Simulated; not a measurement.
# C4Nd2P, PBE: a self-consistent calculation at fixed positions

Program: an electronic-structure code (development build), plane waves with its own PAW datasets. The cell is a crystal's, with a point defect. It was generated, and needn't be a real material.

## Input

Lengths are in Å, energies in eV and positions fractional. Keys for the starting density, mixing and convergence are left out.

```yaml
crystal:
  lattice:
    - [-2.091171, 2.091154, 3.498663]
    - [4.182718, 0.000125, 0.000151]
    - [2.09142, 6.274255, -3.498988]
  atoms:
    - { symbol: C, position: [0.058338, 0.398889, 0.29917] }
    - { symbol: C, position: [0.565179, 0.367609, 0.806793] }
    - { symbol: C, position: [0.360216, 0.605856, 0.189352] }
    - { symbol: C, position: [0.924916, 0.642359, 0.694292] }
    - { symbol: Nd, position: [0.010745, 0.976301, 0.015676] }
    - { symbol: Nd, position: [0.476188, 0.997746, 0.485225] }
    - { symbol: P, position: [0.873999, 0.761191, 0.35099] }
kpoints:
  mp_grid: { grid: [5, 5, 3], shift: [0.5, 0.0, 0.5] }
magnetization:
  spin_polarized: false
scf:
  occupations: { method: fermi_dirac }
  lower_state_search: "off"
hamiltonian:
  pseudopotentials: { kind: paw }
  xc: pbe
basis:
  ecutwfc: 420
```

## Result

- Free energy: -16414.1577 eV per cell, -2344.8797 eV per atom (its zero depends on the PAW datasets)
- Energy extrapolated to zero smearing: -16413.6496 eV per cell
- Valence electrons: 49
- k-points at the start of the run: 38
- Spin: not polarised

Electrons near each atom are the smooth valence density's integral over a sphere (radii in Å: C 1.06, Nd 1.40, P 1.39). The spheres may overlap, only waves up to 11 Å⁻¹ are summed, and the values aren't ionic charges.

| Atom | Electrons |
|---|---|
| C 1 | 3.89 |
| C 2 | 3.44 |
| C 3 | 3.81 |
| C 4 | 3.45 |
| Nd 5 | 11.54 |
| Nd 6 | 11.57 |
| P 7 | 4.86 |

Long-wave Fourier components of the smooth valence density, as its integral over the cell times exp(-iG·r), in electrons:

| h k l | d, Å | Re | Im |
|---|---|---|---|
| 0 0 1 | 7.181 | -2.20 | -5.66 |
| 1 0 0 | 4.074 | 2.82 | -0.79 |
| 0 1 1 | 3.614 | 1.68 | -1.64 |
| 1 -1 0 | 3.614 | 0.71 | -4.72 |
| 0 0 2 | 3.590 | 6.53 | 1.93 |
| 0 1 0 | 3.590 | 8.22 | 3.96 |
| 1 -1 -1 | 3.590 | 7.42 | 0.56 |
| 1 0 1 | 3.590 | 7.74 | -3.26 |
| 1 0 -1 | 3.499 | 14.7 | 1.35 |
| 0 1 2 | 2.958 | 20.1 | 0.64 |
| 1 -1 1 | 2.958 | 19.5 | 0.69 |
| 0 1 -1 | 2.919 | -1.78 | 0.36 |
| 1 -1 -2 | 2.919 | -1.18 | -0.53 |
| 1 0 2 | 2.735 | -2.49 | -2.72 |

This state isn't known to be the ground state.
